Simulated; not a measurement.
# Zn2P2Ca, PBE: a self-consistent calculation at fixed positions

Program: an electronic-structure code (development build), plane waves with its own PAW datasets. The cell matches entry 7221217 of the Crystallography Open Database, at 1.028 times its volume per atom.

## Input

Lengths are in Å, energies in eV and positions fractional. Keys for the starting density, mixing and convergence are left out.

```yaml
crystal:
  lattice:
    - [2.037336, 3.528769, 0.0]
    - [-2.037336, 3.528769, 0.0]
    - [0.0, 0.0, 6.898084]
  atoms:
    - { symbol: Zn, position: [0.3333, 0.3334, 0.6318] }
    - { symbol: Zn, position: [0.6667, 0.6666, 0.3682] }
    - { symbol: P, position: [0.3333, 0.3334, 0.2606] }
    - { symbol: P, position: [0.6667, 0.6666, 0.7394] }
    - { symbol: Ca, position: [0.0, 0.0, 0.0] }
kpoints:
  mp_grid: { grid: [5, 5, 3], shift: [0.0, 0.0, 0.5] }
magnetization:
  spin_polarized: false
scf:
  occupations: { method: fermi_dirac }
  lower_state_search: "off"
hamiltonian:
  pseudopotentials: { kind: paw }
  xc: pbe
basis:
  ecutwfc: 420
```

## Result

- Free energy: -9969.8296 eV per cell, -1993.9659 eV per atom (its zero depends on the PAW datasets)
- Energy extrapolated to zero smearing: -9969.8292 eV per cell
- Valence electrons: 44
- k-points at the start of the run: 24
- Spin: not polarised

Electrons near each atom are the smooth valence density's integral over a sphere (radii in Å: Zn 1.40, P 1.39, Ca 1.40). The spheres may overlap, only waves up to 11 Å⁻¹ are summed, and the values aren't ionic charges.

| Atom | Electrons |
|---|---|
| Zn 1 | 11.31 |
| Zn 2 | 11.31 |
| P 3 | 4.63 |
| P 4 | 4.63 |
| Ca 5 | 8.46 |

Long-wave Fourier components of the smooth valence density, as its integral over the cell times exp(-iG·r), in electrons:

| h k l | d, Å | Re | Im |
|---|---|---|---|
| 0 0 1 | 6.898 | -6.84 | 0.00 |
| 0 1 0 | 3.529 | -5.28 | 0.00 |
| 1 0 0 | 3.529 | -5.27 | 0.00 |
| 1 1 0 | 3.529 | -5.27 | 0.00 |
| 0 0 2 | 3.449 | -0.05 | 0.00 |
| 0 1 1 | 3.142 | 19.3 | 0.00 |
| 0 1 -1 | 3.142 | 4.23 | 0.00 |
| 1 0 1 | 3.142 | 19.3 | 0.00 |
| 1 0 -1 | 3.142 | 4.22 | 0.00 |
| 1 1 1 | 3.142 | 4.22 | 0.00 |
| 1 1 -1 | 3.142 | 19.3 | 0.00 |
| 0 1 2 | 2.466 | -6.33 | 0.00 |
| 0 1 -2 | 2.466 | 19.0 | 0.00 |
| 1 1 2 | 2.466 | 19.0 | 0.00 |

This state isn't known to be the ground state.
